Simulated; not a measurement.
# Cu4Si4Ho4, PBE: a self-consistent calculation at fixed positions

Program: an electronic-structure code (development build), plane waves with its own PAW datasets. The cell is a slab in vacuum. It was generated, and needn't be a real material.

## Input

Lengths are in Å, energies in eV and positions fractional. Keys for the starting density, mixing and convergence are left out.

```yaml
crystal:
  lattice:
    - [3.930959, 0.0, 0.0]
    - [1.990672, 3.548811, 0.0]
    - [0.0, 0.0, 22.144621]
  atoms:
    - { symbol: Cu, position: [0.234684, 0.378425, 0.120907] }
    - { symbol: Cu, position: [0.025028, 0.44928, 0.453213] }
    - { symbol: Cu, position: [0.446743, 0.768573, 0.289422] }
    - { symbol: Cu, position: [0.206089, 0.863141, 0.621855] }
    - { symbol: Si, position: [0.120398, 0.421917, 0.289005] }
    - { symbol: Si, position: [0.856821, 0.524884, 0.61796] }
    - { symbol: Si, position: [0.6046, 0.700853, 0.129623] }
    - { symbol: Si, position: [0.333449, 0.807554, 0.457448] }
    - { symbol: Ho, position: [0.981405, 0.007126, 0.040247] }
    - { symbol: Ho, position: [0.726439, 0.123061, 0.36759] }
    - { symbol: Ho, position: [0.837909, 0.055254, 0.204737] }
    - { symbol: Ho, position: [0.60154, 0.166444, 0.538192] }
kpoints:
  mp_grid: { grid: [5, 5, 1], shift: [0.5, 0.5, 0.0] }
magnetization:
  spin_polarized: false
scf:
  occupations: { method: fermi_dirac }
  lower_state_search: "off"
hamiltonian:
  pseudopotentials: { kind: paw }
  xc: pbe
basis:
  ecutwfc: 420
```

## Result

- Free energy: -74314.9918 eV per cell, -6192.9160 eV per atom (its zero depends on the PAW datasets)
- Energy extrapolated to zero smearing: -74313.6490 eV per cell
- Valence electrons: 176
- k-points at the start of the run: 13
- Spin: not polarised

Electrons near each atom are the smooth valence density's integral over a sphere (radii in Å: Cu 1.40, Si 1.40, Ho 1.40). The spheres may overlap, only waves up to 11 Å⁻¹ are summed, and the values aren't ionic charges.

| Atom | Electrons |
|---|---|
| Cu 1 | 18.99 |
| Cu 2 | 18.93 |
| Cu 3 | 18.97 |
| Cu 4 | 18.75 |
| Si 5 | 3.66 |
| Si 6 | 3.40 |
| Si 7 | 3.72 |
| Si 8 | 3.60 |
| Ho 9 | 18.95 |
| Ho 10 | 19.06 |
| Ho 11 | 19.12 |
| Ho 12 | 19.10 |

Long-wave Fourier components of the smooth valence density, as the integral over the cell of the density times exp(-iG·r), in electrons:

| h k l | d, Å | Re | Im |
|---|---|---|---|
| 0 0 1 | 22.145 | -35.8 | -64.3 |
| 0 0 2 | 11.072 | 17.4 | -31.6 |
| 0 0 3 | 7.381 | 0.60 | 0.13 |
| 0 0 4 | 5.536 | -11.4 | -18.8 |
| 0 0 5 | 4.429 | 4.26 | -13.4 |
| 0 0 6 | 3.691 | -0.13 | 8.71 |
| 0 1 0 | 3.549 | 30.4 | -15.2 |
| 0 1 1 | 3.504 | -8.35 | -3.75 |
| 0 1 -1 | 3.504 | 13.7 | 7.36 |
| 1 1 0 | 3.449 | 24.9 | 19.8 |
| 1 0 0 | 3.428 | 14.6 | -0.12 |
| 1 1 1 | 3.408 | 15.2 | -0.93 |
| 1 1 -1 | 3.408 | -5.15 | 1.13 |
| 1 0 1 | 3.388 | 29.0 | -8.88 |

This state isn't known to be the ground state. Spin polarisation was switched off, and a magnetic state may lie much lower.
